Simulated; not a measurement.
# SAg3I, PBE: a self-consistent calculation at fixed positions

Program: an electronic-structure code (development build), plane waves with its own PAW datasets. The cell is a crystal's, with a point defect. It was generated, and needn't be a real material.

## Input

Lengths are in Å, energies in eV and positions fractional. Keys for the starting density, mixing and convergence are left out.

```yaml
crystal:
  lattice:
    - [4.89735, 0.011948, 0.11392]
    - [0.011948, 5.013587, 0.036207]
    - [0.11392, 0.036207, 4.913173]
  atoms:
    - { symbol: S, position: [0.526887, 0.38095, 0.003805] }
    - { symbol: Ag, position: [0.009978, 0.507686, 0.382554] }
    - { symbol: Ag, position: [0.412014, 0.992504, 0.522088] }
    - { symbol: I, position: [0.011071, 0.003315, 0.989266] }
    - { symbol: Ag, position: [0.538418, 0.503656, 0.555618] }
kpoints:
  mp_grid: { grid: [4, 4, 4], shift: [0.0, 0.0, 0.5] }
magnetization:
  spin_polarized: false
scf:
  occupations: { method: fermi_dirac }
  lower_state_search: "off"
hamiltonian:
  pseudopotentials: { kind: paw }
  xc: pbe
basis:
  ecutwfc: 420
```

## Result

- Free energy: -31183.8593 eV per cell, -6236.7719 eV per atom (its zero depends on the PAW datasets)
- Energy extrapolated to zero smearing: -31183.8065 eV per cell
- Valence electrons: 80
- k-points at the start of the run: 32
- Spin: not polarised

Electrons near each atom are the smooth valence density's integral over a sphere (radii in Å: S 1.32, Ag 1.40, I 1.40). The spheres may overlap, only waves up to 11 Å⁻¹ are summed, and the values aren't ionic charges.

| Atom | Electrons |
|---|---|
| S 1 | 5.19 |
| Ag 2 | 17.98 |
| Ag 3 | 17.97 |
| I 4 | 14.99 |
| Ag 5 | 18.34 |

Long-wave Fourier components of the smooth valence density, as its integral over the cell times exp(-iG·r), in electrons:

| h k l | d, Å | Re | Im |
|---|---|---|---|
| 0 1 0 | 5.013 | -5.68 | -1.36 |
| 0 0 1 | 4.909 | -24.8 | -2.26 |
| 1 0 0 | 4.893 | -3.95 | -5.81 |
| 1 0 1 | 3.549 | 21.7 | -10.3 |
| 0 1 1 | 3.533 | 18.8 | 3.47 |
| 1 1 0 | 3.509 | 2.10 | -9.24 |
| 1 -1 0 | 3.494 | 0.79 | -12.7 |
| 0 1 -1 | 3.482 | 18.3 | -11.2 |
| 1 0 -1 | 3.388 | 22.5 | 18.9 |
| 1 1 1 | 2.915 | 22.9 | 20.9 |
| 1 -1 1 | 2.878 | 21.4 | 17.3 |
| 1 -1 -1 | 2.816 | 17.4 | -5.42 |
| 1 1 -1 | 2.798 | 16.0 | -2.13 |
| 0 2 0 | 2.507 | 41.0 | 0.84 |

This state isn't known to be the ground state.
